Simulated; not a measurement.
# V2La, HSE06: a self-consistent calculation at fixed positions

Program: an electronic-structure code (development build), plane waves with its own PAW datasets. The cell is a known structure type with other elements put in, at an estimated volume. It was generated, and needn't be a real material.

## Input

Lengths are in Å, energies in eV and positions fractional. Keys for the starting density, mixing and convergence are left out.

```yaml
crystal:
  lattice:
    - [4.395179, 0.0, 0.0]
    - [-2.197589, 3.80634, 0.0]
    - [0.0, 0.0, 3.85008]
  atoms:
    - { symbol: V, position: [0.3333, 0.6667, 0.5], spin: 2.0 }
    - { symbol: V, position: [0.6666, 0.3333, 0.5], spin: -2.0 }
    - { symbol: La, position: [0.0, 0.0, 0.0], spin: 0.0 }
kpoints:
  mp_grid: { grid: [5, 5, 5], shift: [0, 0, 0] }
magnetization:
  spin_polarized: true
scf:
  occupations: { method: fermi_dirac }
hamiltonian:
  pseudopotentials: { kind: paw }
  xc: hse06
basis:
  ecutwfc: 420
```

## Result

- Free energy: -12075.3583 eV per cell, -4025.1194 eV per atom (its zero depends on the PAW datasets)
- Energy extrapolated to zero smearing: -12075.3238 eV per cell
- Valence electrons: 37
- k-points at the start of the run: 39
- Spin: collinear
- Total spin moment of the cell: about 0.0 μB

Electrons near each atom are the smooth valence density's integral over a sphere (radii in Å: V 1.40, La 1.40). The spheres may overlap, only waves up to 11 Å⁻¹ are summed, and the values aren't ionic charges. The spin moments are the program's own, from other spheres that don't overlap.

| Atom | Electrons | Spin moment, μB |
|---|---|---|
| V 1 | 12.23 | 2.43 |
| V 2 | 12.23 | -2.43 |
| La 3 | 8.31 | 0.00 |

Long-wave Fourier components of the smooth valence density, as its integral over the cell times exp(-iG·r), in electrons:

| h k l | d, Å | Re | Im |
|---|---|---|---|
| 0 0 1 | 3.850 | -13.9 | 0.00 |
| 0 1 0 | 3.806 | -4.04 | 0.00 |
| 1 0 0 | 3.806 | -4.05 | 0.00 |
| 1 -1 0 | 3.806 | -4.05 | 0.00 |
| 0 1 1 | 2.707 | 11.0 | 0.00 |
| 0 1 -1 | 2.707 | 11.0 | 0.00 |
| 1 0 1 | 2.707 | 11.0 | 0.00 |
| 1 0 -1 | 2.707 | 11.0 | 0.00 |
| 1 -1 1 | 2.707 | 11.0 | 0.00 |
| 1 -1 -1 | 2.707 | 11.0 | 0.00 |
| 1 1 0 | 2.198 | 14.5 | 0.00 |
| 1 -2 0 | 2.198 | 14.5 | 0.00 |
| 2 -1 0 | 2.198 | 14.5 | 0.01 |
| 0 0 2 | 1.925 | 12.5 | 0.00 |

This state isn't known to be the ground state.
